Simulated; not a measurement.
# Al4O2, r2SCAN: a self-consistent calculation at fixed positions

Program: an electronic-structure code (development build), plane waves with its own PAW datasets. The cell is a known structure type with other elements put in, at an estimated volume. It was generated, and needn't be a real material.

## Input

Lengths are in Å, energies in eV and positions fractional. Keys for the starting density, mixing and convergence are left out.

```yaml
crystal:
  lattice:
    - [0.0, 3.244421, 3.244421]
    - [3.244421, 0.0, 3.244421]
    - [3.244421, 3.244421, 0.0]
  atoms:
    - { symbol: Al, position: [0.625, 0.625, 0.625] }
    - { symbol: Al, position: [0.125, 0.625, 0.625] }
    - { symbol: Al, position: [0.625, 0.625, 0.125] }
    - { symbol: Al, position: [0.625, 0.125, 0.625] }
    - { symbol: O, position: [0.0, 0.0, 0.0] }
    - { symbol: O, position: [0.25, 0.25, 0.25] }
kpoints:
  mp_grid: { grid: [5, 5, 5], shift: [0.0, 0.0, 0.0] }
magnetization:
  spin_polarized: false
scf:
  occupations: { method: gaussian, width: 0.0215 }
  lower_state_search: "off"
hamiltonian:
  pseudopotentials: { kind: paw }
  xc: r2scan
basis:
  ecutwfc: 500
```

## Result

- Free energy: -3286.4528 eV per cell, -547.7421 eV per atom (its zero depends on the PAW datasets)
- Energy extrapolated to zero smearing: -3286.4516 eV per cell
- Valence electrons: 24
- k-points at the start of the run: 10
- Spin: not polarised

Electrons near each atom are the smooth valence density's integral over a sphere (radii in Å: Al 1.40, O 0.95). The spheres may overlap, only waves up to 11 Å⁻¹ are summed, and the values aren't ionic charges.

| Atom | Electrons |
|---|---|
| Al 1 | 2.83 |
| Al 2 | 2.83 |
| Al 3 | 2.83 |
| Al 4 | 2.83 |
| O 5 | 5.43 |
| O 6 | 5.43 |

Long-wave Fourier components of the smooth valence density, as its integral over the cell times exp(-iG·r), in electrons:

| h k l | d, Å | Re | Im |
|---|---|---|---|
| 0 0 1 | 3.746 | 3.47 | -3.47 |
| 0 1 0 | 3.746 | 3.47 | -3.47 |
| 1 0 0 | 3.746 | 3.47 | -3.47 |
| 1 1 1 | 3.746 | 3.47 | 3.47 |
| 0 1 -1 | 2.294 | 7.37 | 0.00 |
| 1 0 -1 | 2.294 | 7.37 | 0.00 |
| 1 1 2 | 2.294 | 7.37 | 0.00 |
| 1 2 1 | 2.294 | 7.37 | 0.00 |
| 1 -1 0 | 2.294 | 7.37 | 0.00 |
| 2 1 1 | 2.294 | 7.37 | 0.00 |
| 0 1 2 | 1.956 | 2.53 | 2.53 |
| 0 2 1 | 1.956 | 2.53 | 2.53 |
| 1 0 2 | 1.956 | 2.53 | 2.53 |
| 1 1 -1 | 1.956 | 2.53 | -2.53 |

This state isn't known to be the ground state.
